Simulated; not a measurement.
# Sn2Al2Sr3, a composed functional: a self-consistent calculation at fixed positions

Program: an electronic-structure code (development build), plane waves with its own PAW datasets. The cell is strained, with displaced atoms. It was generated, and needn't be a real material.

## Input

Lengths are in Å, energies in eV and positions fractional. Keys for the starting density, mixing and convergence are left out.

```yaml
crystal:
  lattice:
    - [0.005907, 0.001027, 4.9855]
    - [4.492216, -0.002926, 0.005335]
    - [2.236668, 9.966006, -2.488027]
  atoms:
    - { symbol: Sn, position: [0.362053, 0.693239, 0.727808] }
    - { symbol: Sn, position: [0.632916, 0.326098, 0.285516] }
    - { symbol: Al, position: [0.434462, 0.070276, 0.867349] }
    - { symbol: Al, position: [0.582797, 0.90032, 0.141735] }
    - { symbol: Sr, position: [0.982782, 0.496723, 0.015827] }
    - { symbol: Sr, position: [0.178258, 0.846417, 0.364644] }
    - { symbol: Sr, position: [0.857007, 0.235613, 0.643647] }
kpoints:
  mp_grid: { grid: [4, 4, 2], shift: [0.5, 0.5, 0.5] }
magnetization:
  spin_polarized: false
scf:
  occupations: { method: fermi_dirac }
  lower_state_search: "off"
hamiltonian:
  pseudopotentials: { kind: paw }
  xc: { exchange: r2scan, correlation: pbe }
basis:
  ecutwfc: 500
```

## Result

- Free energy: -23825.5191 eV per cell, -3403.6456 eV per atom (its zero depends on the PAW datasets)
- Energy extrapolated to zero smearing: -23825.4981 eV per cell
- Valence electrons: 64
- k-points at the start of the run: 16
- Spin: not polarised

Electrons near each atom are the smooth valence density's integral over a sphere (radii in Å: Sn 1.40, Al 1.40, Sr 1.40). The spheres may overlap, only waves up to 11 Å⁻¹ are summed, and the values aren't ionic charges.

| Atom | Electrons |
|---|---|
| Sn 1 | 12.41 |
| Sn 2 | 12.39 |
| Al 3 | 2.08 |
| Al 4 | 2.05 |
| Sr 5 | 7.98 |
| Sr 6 | 8.02 |
| Sr 7 | 8.00 |

Long-wave Fourier components of the smooth valence density, as its integral over the cell times exp(-iG·r), in electrons:

| h k l | d, Å | Re | Im |
|---|---|---|---|
| 0 0 1 | 9.968 | -3.89 | -0.51 |
| 0 0 2 | 4.984 | -17.3 | 0.52 |
| 1 0 0 | 4.837 | -3.27 | -0.14 |
| 1 0 -1 | 4.836 | -5.69 | 0.36 |
| 0 1 0 | 4.384 | -8.28 | -0.50 |
| 0 1 1 | 4.381 | -15.0 | 0.66 |
| 1 0 1 | 3.989 | 11.0 | 1.30 |
| 1 0 -2 | 3.987 | 11.6 | 4.29 |
| 0 1 -1 | 3.724 | 3.25 | 1.50 |
| 0 1 2 | 3.719 | -1.85 | 2.50 |
| 1 1 0 | 3.341 | 20.0 | -5.10 |
| 1 -1 -1 | 3.333 | 20.9 | 3.03 |
| 0 0 3 | 3.323 | 22.0 | -3.30 |
| 1 1 -1 | 3.169 | -20.9 | 1.45 |

This state isn't known to be the ground state.
